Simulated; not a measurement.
# Cd2Se2, PBE: a self-consistent calculation at fixed positions

Program: an electronic-structure code (development build), plane waves with its own PAW datasets. The cell is strained, with displaced atoms. It was generated, and needn't be a real material.

## Input

Lengths are in Å, energies in eV and positions fractional. Keys for the starting density, mixing and convergence are left out.

```yaml
crystal:
  lattice:
    - [4.017968, 0.077894, 0.018392]
    - [-1.941526, 3.686271, -0.044584]
    - [0.030026, -0.066711, 7.051477]
  atoms:
    - { symbol: Cd, position: [0.296384, 0.703173, 0.001845] }
    - { symbol: Cd, position: [0.684677, 0.364128, 0.516197] }
    - { symbol: Se, position: [0.328131, 0.659639, 0.396832] }
    - { symbol: Se, position: [0.627008, 0.329285, 0.878178] }
kpoints:
  mp_grid: { grid: [5, 5, 3], shift: [0.0, 0.5, 0.0] }
magnetization:
  spin_polarized: false
scf:
  occupations: { method: methfessel_paxton, width: 0.1798 }
  lower_state_search: "off"
hamiltonian:
  pseudopotentials: { kind: paw }
  xc: pbe
basis:
  ecutwfc: 420
```

## Result

- Free energy: -27448.9992 eV per cell, -6862.2498 eV per atom (its zero depends on the PAW datasets)
- Energy extrapolated to zero smearing: -27448.9992 eV per cell
- Valence electrons: 72
- k-points at the start of the run: 38
- Spin: not polarised

Electrons near each atom are the smooth valence density's integral over a sphere (radii in Å: Cd 1.40, Se 1.40). The spheres may overlap, only waves up to 11 Å⁻¹ are summed, and the values aren't ionic charges.

| Atom | Electrons |
|---|---|
| Cd 1 | 18.81 |
| Cd 2 | 18.93 |
| Se 3 | 15.19 |
| Se 4 | 15.20 |

Long-wave Fourier components of the smooth valence density, as its integral over the cell times exp(-iG·r), in electrons:

| h k l | d, Å | Re | Im |
|---|---|---|---|
| 0 0 1 | 7.050 | -1.06 | 2.95 |
| 0 1 0 | 3.723 | -26.9 | 2.63 |
| 1 0 0 | 3.591 | -24.4 | -2.64 |
| 0 0 2 | 3.525 | 33.0 | 20.2 |
| 1 -1 0 | 3.480 | -27.9 | -6.12 |
| 0 1 -1 | 3.318 | -8.06 | 10.2 |
| 0 1 1 | 3.266 | 20.2 | 8.18 |
| 1 0 -1 | 3.201 | 13.2 | -9.54 |
| 1 0 1 | 3.199 | -13.1 | -15.1 |
| 1 -1 1 | 3.142 | 11.1 | 5.11 |
| 1 -1 -1 | 3.100 | -18.2 | 3.98 |
| 0 1 -2 | 2.585 | -11.9 | 12.6 |
| 0 1 2 | 2.535 | -13.5 | -3.46 |
| 1 0 -2 | 2.517 | -12.7 | 7.27 |

This state isn't known to be the ground state.
